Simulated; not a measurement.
# O2Zr2Ti3, PBE: a self-consistent calculation at fixed positions

Program: an electronic-structure code (development build), plane waves with its own PAW datasets. The cell is a crystal's, with a point defect. It was generated, and needn't be a real material.

## Input

Lengths are in Å, energies in eV and positions fractional. Keys for the starting density, mixing and convergence are left out.

```yaml
crystal:
  lattice:
    - [2.54927, 4.15294, -0.035728]
    - [2.436959, -4.086245, 0.036693]
    - [-0.001218, 0.054287, -6.230931]
  atoms:
    - { symbol: O, position: [0.78798, 0.250519, 0.978053] }
    - { symbol: O, position: [0.251699, 0.772982, 0.996283] }
    - { symbol: Zr, position: [0.995199, 0.988588, 0.498999] }
    - { symbol: Ti, position: [0.385633, 0.695568, 0.753141] }
    - { symbol: Ti, position: [0.681454, 0.39038, 0.267703] }
    - { symbol: Ti, position: [0.302038, 0.668804, 0.261716] }
    - { symbol: Zr, position: [0.996782, 0.995547, 0.018701] }
kpoints:
  mp_grid: { grid: [4, 4, 3], shift: [0.5, 0.5, 0.5] }
magnetization:
  spin_polarized: false
scf:
  occupations: { method: fermi_dirac }
  lower_state_search: "off"
hamiltonian:
  pseudopotentials: { kind: paw }
  xc: pbe
basis:
  ecutwfc: 420
```

## Result

- Free energy: -17001.4093 eV per cell, -2428.7728 eV per atom (its zero depends on the PAW datasets)
- Energy extrapolated to zero smearing: -17001.2826 eV per cell
- Valence electrons: 72
- k-points at the start of the run: 24
- Spin: not polarised

Electrons near each atom are the smooth valence density's integral over a sphere (radii in Å: O 0.95, Zr 1.40, Ti 1.40). The spheres may overlap, only waves up to 11 Å⁻¹ are summed, and the values aren't ionic charges.

| Atom | Electrons |
|---|---|
| O 1 | 5.67 |
| O 2 | 5.97 |
| Zr 3 | 10.00 |
| Ti 4 | 11.25 |
| Ti 5 | 10.91 |
| Ti 6 | 11.43 |
| Zr 7 | 10.52 |

Long-wave Fourier components of the smooth valence density, as its integral over the cell times exp(-iG·r), in electrons:

| h k l | d, Å | Re | Im |
|---|---|---|---|
| 0 0 1 | 6.230 | 9.23 | -10.8 |
| 1 0 0 | 4.316 | 4.03 | -6.02 |
| 0 1 0 | 4.214 | 2.43 | 11.4 |
| 1 -1 0 | 4.118 | -5.64 | 6.33 |
| 1 0 1 | 3.562 | 5.94 | -1.46 |
| 1 0 -1 | 3.534 | -2.91 | 0.44 |
| 0 1 -1 | 3.506 | 6.62 | -6.81 |
| 0 1 1 | 3.475 | -3.38 | 6.34 |
| 1 -1 1 | 3.463 | -18.1 | 4.04 |
| 1 -1 -1 | 3.408 | 0.49 | -1.42 |
| 0 0 2 | 3.115 | -1.24 | 3.29 |
| 1 0 2 | 2.536 | 18.3 | 2.55 |
| 0 1 -2 | 2.517 | 18.8 | -4.23 |
| 1 0 -2 | 2.516 | 20.2 | 6.06 |

This state isn't known to be the ground state.
